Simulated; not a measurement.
# BaB2O5Cu, r2SCAN: a self-consistent calculation at fixed positions

Program: an electronic-structure code (development build), plane waves with its own PAW datasets. The cell is a slab in vacuum. It was generated, and needn't be a real material.

## Input

Lengths are in Å, energies in eV and positions fractional. Keys for the starting density, mixing and convergence are left out.

```yaml
crystal:
  lattice:
    - [3.878336, 0.0, 0.0]
    - [0.361646, -5.498993, 0.0]
    - [0.0, 0.0, 18.094314]
  atoms:
    - { symbol: Ba, position: [0.11905, 0.674925, 0.273109] }
    - { symbol: B, position: [0.629184, 0.713269, 0.128147] }
    - { symbol: B, position: [0.402232, 0.485691, 0.022356] }
    - { symbol: O, position: [0.513661, 0.695641, 0.049347] }
    - { symbol: O, position: [0.807859, 0.930675, 0.137314] }
    - { symbol: O, position: [0.353219, 0.162318, 0.244409] }
    - { symbol: O, position: [0.596795, 0.549893, 0.170541] }
    - { symbol: O, position: [0.471651, 0.278338, 0.0479] }
    - { symbol: Cu, position: [0.558073, 0.225397, 0.141513], spin: 1.0 }
kpoints:
  mp_grid: { grid: [5, 4, 1], shift: [0.0, 0.5, 0.0] }
magnetization:
  spin_polarized: true
scf:
  occupations: { method: fermi_dirac, width: 0.0552 }
hamiltonian:
  pseudopotentials: { kind: paw }
  xc: r2scan
basis:
  ecutwfc: 500
```

## Result

- Free energy: -15751.3594 eV per cell, -1750.1510 eV per atom (its zero depends on the PAW datasets)
- Energy extrapolated to zero smearing: -15751.3594 eV per cell
- Valence electrons: 65
- k-points at the start of the run: 10
- Spin: collinear
- Total spin moment of the cell: about 1.0 μB

Electrons near each atom are the smooth valence density's integral over a sphere (radii in Å: Ba 1.40, B 1.15, O 0.95, Cu 1.40). The spheres may overlap, only waves up to 11 Å⁻¹ are summed, and the values aren't ionic charges. The spin moments are the program's own, from other spheres that don't overlap.

| Atom | Electrons | Spin moment, μB |
|---|---|---|
| Ba 1 | 7.30 | 0.00 |
| B 2 | 5.58 | 0.00 |
| B 3 | 4.87 | 0.04 |
| O 4 | 5.96 | 0.00 |
| O 5 | 5.81 | 0.06 |
| O 6 | 5.46 | 0.29 |
| O 7 | 6.10 | 0.01 |
| O 8 | 5.99 | -0.03 |
| Cu 9 | 19.53 | 0.42 |

Long-wave Fourier components of the smooth valence density, as its integral over the cell times exp(-iG·r), in electrons:

| h k l | d, Å | Re | Im |
|---|---|---|---|
| 0 0 1 | 18.094 | 33.9 | -46.0 |
| 0 0 2 | 9.047 | -10.1 | -36.9 |
| 0 0 3 | 6.031 | -16.3 | -9.46 |
| 0 1 0 | 5.499 | -2.72 | -10.3 |
| 0 1 1 | 5.261 | -9.59 | -8.13 |
| 0 1 -1 | 5.261 | 5.68 | -8.25 |
| 0 1 2 | 4.699 | -15.1 | -0.11 |
| 0 1 -2 | 4.699 | 9.59 | 2.77 |
| 0 0 4 | 4.524 | -8.46 | -0.29 |
| 0 1 3 | 4.064 | -10.2 | 11.0 |
| 0 1 -3 | 4.064 | -0.31 | 11.6 |
| 1 0 0 | 3.870 | -29.2 | 5.67 |
| 1 0 1 | 3.784 | -18.5 | 25.2 |
| 1 0 -1 | 3.784 | -25.9 | -9.41 |

This state isn't known to be the ground state.
